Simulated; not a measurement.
# Se2Cu2Ce2O2, a composed functional: a self-consistent calculation at fixed positions

Program: an electronic-structure code (development build), plane waves with its own PAW datasets. The cell is a known structure type with other elements put in, at an estimated volume. It was generated, and needn't be a real material.

## Input

Lengths are in Å, energies in eV and positions fractional. Keys for the starting density, mixing and convergence are left out.

```yaml
crystal:
  lattice:
    - [3.989844, 0.0, 0.0]
    - [0.0, 3.989844, 0.0]
    - [0.0, 0.0, 8.490166]
  atoms:
    - { symbol: Se, position: [0.25, 0.25, 0.67] }
    - { symbol: Se, position: [0.75, 0.75, 0.33] }
    - { symbol: Cu, position: [0.25, 0.75, 0.5] }
    - { symbol: Cu, position: [0.75, 0.25, 0.5] }
    - { symbol: Ce, position: [0.25, 0.25, 0.1508] }
    - { symbol: Ce, position: [0.75, 0.75, 0.8492] }
    - { symbol: O, position: [0.25, 0.75, 0.0] }
    - { symbol: O, position: [0.75, 0.25, 0.0] }
kpoints:
  mp_grid: { grid: [5, 5, 2], shift: [0.0, 0.0, 0.0] }
magnetization:
  spin_polarized: false
scf:
  occupations: { method: fermi_dirac, width: 0.0232 }
  lower_state_search: "off"
hamiltonian:
  pseudopotentials: { kind: paw }
  xc: { exchange: { b88: 0.26, slater: 0.74 }, correlation: lyp }
basis:
  ecutwfc: 420
```

## Result

- Free energy: -37774.4721 eV per cell, -4721.8090 eV per atom (its zero depends on the PAW datasets)
- Energy extrapolated to zero smearing: -37774.4476 eV per cell
- Valence electrons: 106
- k-points at the start of the run: 12
- Spin: not polarised

Electrons near each atom are the smooth valence density's integral over a sphere (radii in Å: Se 1.40, Cu 1.40, Ce 1.40, O 0.95). The spheres may overlap, only waves up to 11 Å⁻¹ are summed, and the values aren't ionic charges.

| Atom | Electrons |
|---|---|
| Se 1 | 15.23 |
| Se 2 | 15.23 |
| Cu 3 | 18.68 |
| Cu 4 | 18.68 |
| Ce 5 | 9.42 |
| Ce 6 | 9.42 |
| O 7 | 5.66 |
| O 8 | 5.66 |

Long-wave Fourier components of the smooth valence density, as its integral over the cell times exp(-iG·r), in electrons:

| h k l | d, Å | Re | Im |
|---|---|---|---|
| 0 0 1 | 8.490 | -27.3 | 0.00 |
| 0 0 2 | 4.245 | 24.9 | 0.00 |
| 0 1 1 | 3.611 | 11.5 | 0.00 |
| 0 1 -1 | 3.611 | -11.5 | 0.00 |
| 1 0 1 | 3.611 | 11.5 | 0.00 |
| 1 0 -1 | 3.611 | -11.5 | 0.00 |
| 0 1 2 | 2.907 | -26.2 | 0.00 |
| 0 1 -2 | 2.907 | 26.2 | 0.00 |
| 1 0 2 | 2.907 | -26.2 | 0.00 |
| 1 0 -2 | 2.907 | 26.2 | 0.00 |
| 0 0 3 | 2.830 | -6.76 | 0.00 |
| 1 1 0 | 2.821 | 7.86 | 0.00 |
| 1 -1 0 | 2.821 | -7.86 | 0.00 |
| 1 1 1 | 2.677 | -13.9 | 0.00 |

This state isn't known to be the ground state.
